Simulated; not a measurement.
# Ba2S6Ta2, r2SCAN: a self-consistent calculation at fixed positions

Program: an electronic-structure code (development build), plane waves with its own PAW datasets. The cell is a known structure type with other elements put in, at an estimated volume, with no exact symmetry. It was generated, and needn't be a real material.

## Input

Lengths are in Å, energies in eV and positions fractional. Keys for the starting density, mixing and convergence are left out.

```yaml
crystal:
  lattice:
    - [6.91029289, -0.01819423, -0.00788131]
    - [-3.47090404, 5.98295174, -0.00401913]
    - [-0.0066127, -0.00771129, 5.78062007]
  atoms:
    - { symbol: Ba, position: [0.342451, 0.68727, 0.761027] }
    - { symbol: Ba, position: [0.672934, 0.32245, 0.2464] }
    - { symbol: S, position: [0.174366, 0.343004, 0.261913] }
    - { symbol: S, position: [0.826314, 0.170296, 0.768282] }
    - { symbol: S, position: [0.670386, 0.827995, 0.242442] }
    - { symbol: S, position: [0.823865, 0.652111, 0.748272] }
    - { symbol: S, position: [0.154024, 0.825157, 0.252941] }
    - { symbol: S, position: [0.34003, 0.170234, 0.73751] }
    - { symbol: Ta, position: [0.011677, 0.990697, 0.98981] }
    - { symbol: Ta, position: [0.996893, 0.999613, 0.492457] }
kpoints:
  mp_grid: { grid: [3, 3, 3], shift: [0.5, 0.5, 0.5] }
magnetization:
  spin_polarized: false
scf:
  occupations: { method: gaussian, width: 0.0704 }
  lower_state_search: "off"
hamiltonian:
  pseudopotentials: { kind: paw }
  xc: r2scan
basis:
  ecutwfc: 500
```

## Result

- Free energy: -37269.6404 eV per cell, -3726.9640 eV per atom (its zero depends on the PAW datasets)
- Energy extrapolated to zero smearing: -37269.6364 eV per cell
- Valence electrons: 82
- k-points at the start of the run: 14
- Spin: not polarised

Electrons near each atom are the smooth valence density's integral over a sphere (radii in Å: Ba 1.40, S 1.32, Ta 1.40). The spheres may overlap, only waves up to 11 Å⁻¹ are summed, and the values aren't ionic charges.

| Atom | Electrons |
|---|---|
| Ba 1 | 7.28 |
| Ba 2 | 7.29 |
| S 3 | 5.42 |
| S 4 | 5.41 |
| S 5 | 5.49 |
| S 6 | 5.44 |
| S 7 | 5.54 |
| S 8 | 5.47 |
| Ta 9 | 11.28 |
| Ta 10 | 11.29 |

Long-wave Fourier components of the smooth valence density, as its integral over the cell times exp(-iG·r), in electrons:

| h k l | d, Å | Re | Im |
|---|---|---|---|
| 1 -1 0 | 5.995 | 17.7 | -1.51 |
| 0 1 0 | 5.974 | 19.0 | 0.80 |
| 1 0 0 | 5.968 | 18.5 | 0.33 |
| 0 0 1 | 5.781 | 0.54 | 0.14 |
| 1 -1 -1 | 4.163 | 0.77 | -0.07 |
| 1 -1 1 | 4.160 | -2.38 | -0.79 |
| 0 1 -1 | 4.160 | 2.41 | 0.43 |
| 1 0 -1 | 4.159 | -2.36 | 1.10 |
| 0 1 1 | 4.149 | -2.19 | 1.41 |
| 1 0 1 | 4.145 | 1.95 | -0.84 |
| 1 -2 0 | 3.458 | 16.7 | -1.59 |
| 2 -1 0 | 3.455 | 16.7 | -2.14 |
| 1 1 0 | 3.443 | 16.9 | -0.07 |
| 2 -2 0 | 2.998 | 2.73 | -1.46 |

This state isn't known to be the ground state.
